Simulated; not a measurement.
# ScSi7C8, r2SCAN: a self-consistent calculation at fixed positions

Program: an electronic-structure code (development build), plane waves with its own PAW datasets. The cell is a crystal's, with a point defect. It was generated, and needn't be a real material.

## Input

Lengths are in Å, energies in eV and positions fractional. Keys for the starting density, mixing and convergence are left out.

```yaml
crystal:
  lattice:
    - [0.0, 4.34572867, 4.34572867]
    - [4.34572867, 0.0, 4.34572867]
    - [4.34572867, 4.34572867, 0.0]
  atoms:
    - { symbol: Sc, position: [0.0, 0.0, 0.0] }
    - { symbol: Si, position: [0.0, 0.0, 0.5] }
    - { symbol: Si, position: [0.0, 0.5, 0.0] }
    - { symbol: Si, position: [0.0, 0.5, 0.5] }
    - { symbol: Si, position: [0.5, 0.0, 0.0] }
    - { symbol: Si, position: [0.5, 0.0, 0.5] }
    - { symbol: Si, position: [0.5, 0.5, 0.0] }
    - { symbol: Si, position: [0.5, 0.5, 0.5] }
    - { symbol: C, position: [0.122842286, 0.122842286, 0.122842286], spin: 0.25 }
    - { symbol: C, position: [0.122842286, 0.122842286, 0.631473142], spin: 0.25 }
    - { symbol: C, position: [0.122842286, 0.631473142, 0.122842286], spin: 0.25 }
    - { symbol: C, position: [0.125, 0.625, 0.625] }
    - { symbol: C, position: [0.631473142, 0.122842286, 0.122842286], spin: 0.25 }
    - { symbol: C, position: [0.625, 0.125, 0.625] }
    - { symbol: C, position: [0.625, 0.625, 0.125] }
    - { symbol: C, position: [0.625, 0.625, 0.625] }
kpoints:
  mp_grid: { grid: [4, 4, 4], shift: [0.0, 0.0, 0.0] }
magnetization:
  spin_polarized: true
scf:
  occupations: { method: gaussian, width: 0.0518 }
hamiltonian:
  pseudopotentials: { kind: paw }
  xc: r2scan
basis:
  ecutwfc: 500
```

## Result

- Free energy: -8625.8085 eV per cell, -539.1130 eV per atom (its zero depends on the PAW datasets)
- Energy extrapolated to zero smearing: -8625.8054 eV per cell
- Valence electrons: 71
- k-points at the start of the run: 8
- Spin: collinear
- Total spin moment of the cell: about 1.0 μB

Electrons near each atom are the smooth valence density's integral over a sphere (radii in Å: Sc 1.40, Si 1.40, C 1.06). The spheres may overlap, only waves up to 11 Å⁻¹ are summed, and the values aren't ionic charges. The spin moments are the program's own, from other spheres that don't overlap.

| Atom | Electrons | Spin moment, μB |
|---|---|---|
| Sc 1 | 11.54 | 0.11 |
| Si 2 | 4.53 | 0.00 |
| Si 3 | 4.53 | 0.00 |
| Si 4 | 4.53 | 0.00 |
| Si 5 | 4.53 | 0.00 |
| Si 6 | 4.53 | 0.00 |
| Si 7 | 4.53 | 0.00 |
| Si 8 | 4.56 | 0.00 |
| C 9 | 4.31 | 0.14 |
| C 10 | 4.31 | 0.14 |
| C 11 | 4.31 | 0.14 |
| C 12 | 4.30 | 0.01 |
| C 13 | 4.31 | 0.14 |
| C 14 | 4.30 | 0.01 |
| C 15 | 4.30 | 0.01 |
| C 16 | 4.30 | 0.01 |

Long-wave Fourier components of the smooth valence density, as its integral over the cell times exp(-iG·r), in electrons:

| h k l | d, Å | Re | Im |
|---|---|---|---|
| 0 0 1 | 5.018 | 6.57 | 0.18 |
| 0 1 0 | 5.018 | 6.57 | 0.18 |
| 1 0 0 | 5.018 | 6.57 | 0.18 |
| 1 1 1 | 5.018 | 6.57 | -0.18 |
| 0 1 1 | 4.346 | 6.52 | 0.00 |
| 1 0 1 | 4.346 | 6.52 | 0.00 |
| 1 1 0 | 4.346 | 6.52 | 0.00 |
| 1 2 1 | 3.073 | 5.56 | 0.00 |
| 2 1 1 | 3.073 | 5.56 | 0.00 |
| 0 1 -1 | 3.073 | 5.56 | 0.00 |
| 1 0 -1 | 3.073 | 5.56 | 0.00 |
| 1 1 2 | 3.073 | 5.56 | 0.00 |
| 1 -1 0 | 3.073 | 5.56 | 0.00 |
| 0 1 2 | 2.621 | 5.13 | 0.00 |

This state isn't known to be the ground state.
